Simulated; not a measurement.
# FeTi11O24, PBEsol +U: a self-consistent calculation at fixed positions

Program: an electronic-structure code (development build), plane waves with its own PAW datasets. The cell is a crystal's, with a point defect. It was generated, and needn't be a real material.

## Input

Lengths are in Å, energies in eV and positions fractional. Keys for the starting density, mixing and convergence are left out.

```yaml
crystal:
  lattice:
    - [4.65723199, 4.65723199, 0.0]
    - [-4.65723199, 4.65723199, 0.0]
    - [0.0, 0.0, 9.01174389]
  atoms:
    - { symbol: Fe, position: [0.0, 0.0, 0.0], spin: 4.0 }
    - { symbol: Ti, position: [0.0, 0.0, 0.333333333] }
    - { symbol: Ti, position: [0.0, 0.0, 0.666666667] }
    - { symbol: Ti, position: [0.5, 0.5, 0.0] }
    - { symbol: Ti, position: [0.5, 0.5, 0.333333333] }
    - { symbol: Ti, position: [0.5, 0.5, 0.666666667] }
    - { symbol: Ti, position: [0.5, 0.0, 0.166666667] }
    - { symbol: Ti, position: [0.5, 0.0, 0.5] }
    - { symbol: Ti, position: [0.5, 0.0, 0.833333333] }
    - { symbol: Ti, position: [0.0, 0.5, 0.166666667] }
    - { symbol: Ti, position: [0.0, 0.5, 0.5] }
    - { symbol: Ti, position: [0.0, 0.5, 0.833333333] }
    - { symbol: O, position: [0.304, 0.0, 0.0] }
    - { symbol: O, position: [0.304, 0.0, 0.333333333] }
    - { symbol: O, position: [0.304, 0.0, 0.666666667] }
    - { symbol: O, position: [0.804, 0.5, 0.0] }
    - { symbol: O, position: [0.804, 0.5, 0.333333333] }
    - { symbol: O, position: [0.804, 0.5, 0.666666667] }
    - { symbol: O, position: [0.696, 0.0, 0.0] }
    - { symbol: O, position: [0.696, 0.0, 0.333333333] }
    - { symbol: O, position: [0.696, 0.0, 0.666666667] }
    - { symbol: O, position: [0.196, 0.5, 0.0] }
    - { symbol: O, position: [0.196, 0.5, 0.333333333] }
    - { symbol: O, position: [0.196, 0.5, 0.666666667] }
    - { symbol: O, position: [0.5, 0.696, 0.166666667] }
    - { symbol: O, position: [0.5, 0.696, 0.5] }
    - { symbol: O, position: [0.5, 0.696, 0.833333333] }
    - { symbol: O, position: [0.0, 0.196, 0.166666667] }
    - { symbol: O, position: [0.0, 0.196, 0.5] }
    - { symbol: O, position: [0.0, 0.196, 0.833333333] }
    - { symbol: O, position: [0.5, 0.304, 0.166666667] }
    - { symbol: O, position: [0.5, 0.304, 0.5] }
    - { symbol: O, position: [0.5, 0.304, 0.833333333] }
    - { symbol: O, position: [0.0, 0.804, 0.166666667] }
    - { symbol: O, position: [0.0, 0.804, 0.5] }
    - { symbol: O, position: [0.0, 0.804, 0.833333333] }
kpoints:
  mp_grid: { grid: [3, 3, 2], shift: [0.0, 0.0, 0.5] }
magnetization:
  spin_polarized: true
scf:
  occupations: { method: fermi_dirac, width: 0.0689 }
hamiltonian:
  pseudopotentials: { kind: paw }
  xc: pbesol
  hubbard:
    projectors: all-electron-ortho-atomic
    sites: [{ species: Fe, l: d, u_eff: 4.35 }]
basis:
  ecutwfc: 420
total_charge: -2
```

## Result

- Free energy: -45144.3000 eV per cell, -1254.0083 eV per atom (its zero depends on the PAW datasets)
- Energy extrapolated to zero smearing: -45144.2119 eV per cell
- Valence electrons: 294
- k-points at the start of the run: 4
- Spin: collinear

Electrons near each atom are the smooth valence density's integral over a sphere (radii in Å: Fe 1.40, Ti 1.40, O 0.95). The spheres may overlap, only waves up to 11 Å⁻¹ are summed, and the values aren't ionic charges. The spin moments are the program's own, from other spheres that don't overlap.

| Atom | Electrons | Spin moment, μB |
|---|---|---|
| Fe 1 | 16.00 | 3.86 |
| Ti 2 | 11.77 | -0.01 |
| Ti 3 | 11.77 | -0.01 |
| Ti 4 | 11.77 | 0.00 |
| Ti 5 | 11.78 | -0.01 |
| Ti 6 | 11.78 | -0.01 |
| Ti 7 | 11.78 | -0.01 |
| Ti 8 | 11.78 | -0.03 |
| Ti 9 | 11.78 | -0.01 |
| Ti 10 | 11.78 | 0.02 |
| Ti 11 | 11.77 | 0.00 |
| Ti 12 | 11.78 | 0.02 |
| O 13 | 5.71 | 0.07 |
| O 14 | 5.73 | 0.00 |
| O 15 | 5.73 | 0.00 |
| O 16 | 5.73 | 0.00 |
| O 17 | 5.73 | 0.00 |
| O 18 | 5.73 | 0.00 |
| O 19 | 5.71 | 0.07 |
| O 20 | 5.73 | 0.00 |
| O 21 | 5.73 | 0.00 |
| O 22 | 5.73 | 0.00 |
| O 23 | 5.73 | 0.00 |
| O 24 | 5.73 | 0.00 |
| O 25 | 5.73 | 0.00 |
| O 26 | 5.73 | 0.00 |
| O 27 | 5.73 | 0.00 |
| O 28 | 5.72 | 0.09 |
| O 29 | 5.73 | 0.00 |
| O 30 | 5.72 | 0.09 |
| O 31 | 5.73 | 0.00 |
| O 32 | 5.73 | 0.00 |
| O 33 | 5.73 | 0.00 |
| O 34 | 5.72 | 0.09 |
| O 35 | 5.73 | 0.00 |
| O 36 | 5.72 | 0.09 |

Eigenvalues of the Hubbard occupation matrices (spin up; spin down):

- Fe 1 3d: 0.98 0.99 0.99 1.00 1.00; 0.08 0.10 0.11 0.28 0.29

Long-wave Fourier components of the smooth valence density, as its integral over the cell times exp(-iG·r), in electrons:

| h k l | d, Å | Re | Im |
|---|---|---|---|
| 0 0 1 | 9.012 | 4.11 | 0.00 |
| 0 1 0 | 6.586 | 4.13 | 0.00 |
| 1 0 0 | 6.586 | 4.14 | 0.00 |
| 0 1 1 | 5.317 | 4.14 | 0.00 |
| 0 1 -1 | 5.317 | 4.14 | 0.00 |
| 1 0 1 | 5.317 | 4.13 | 0.00 |
| 1 0 -1 | 5.317 | 4.13 | 0.00 |
| 1 1 0 | 4.657 | 4.09 | 0.00 |
| 1 -1 0 | 4.657 | 4.09 | 0.00 |
| 0 0 2 | 4.506 | 4.08 | 0.00 |
| 1 1 1 | 4.137 | 4.08 | 0.00 |
| 1 1 -1 | 4.137 | 4.08 | 0.00 |
| 1 -1 1 | 4.137 | 4.08 | 0.00 |
| 1 -1 -1 | 4.137 | 4.08 | 0.00 |

This state isn't known to be the ground state.
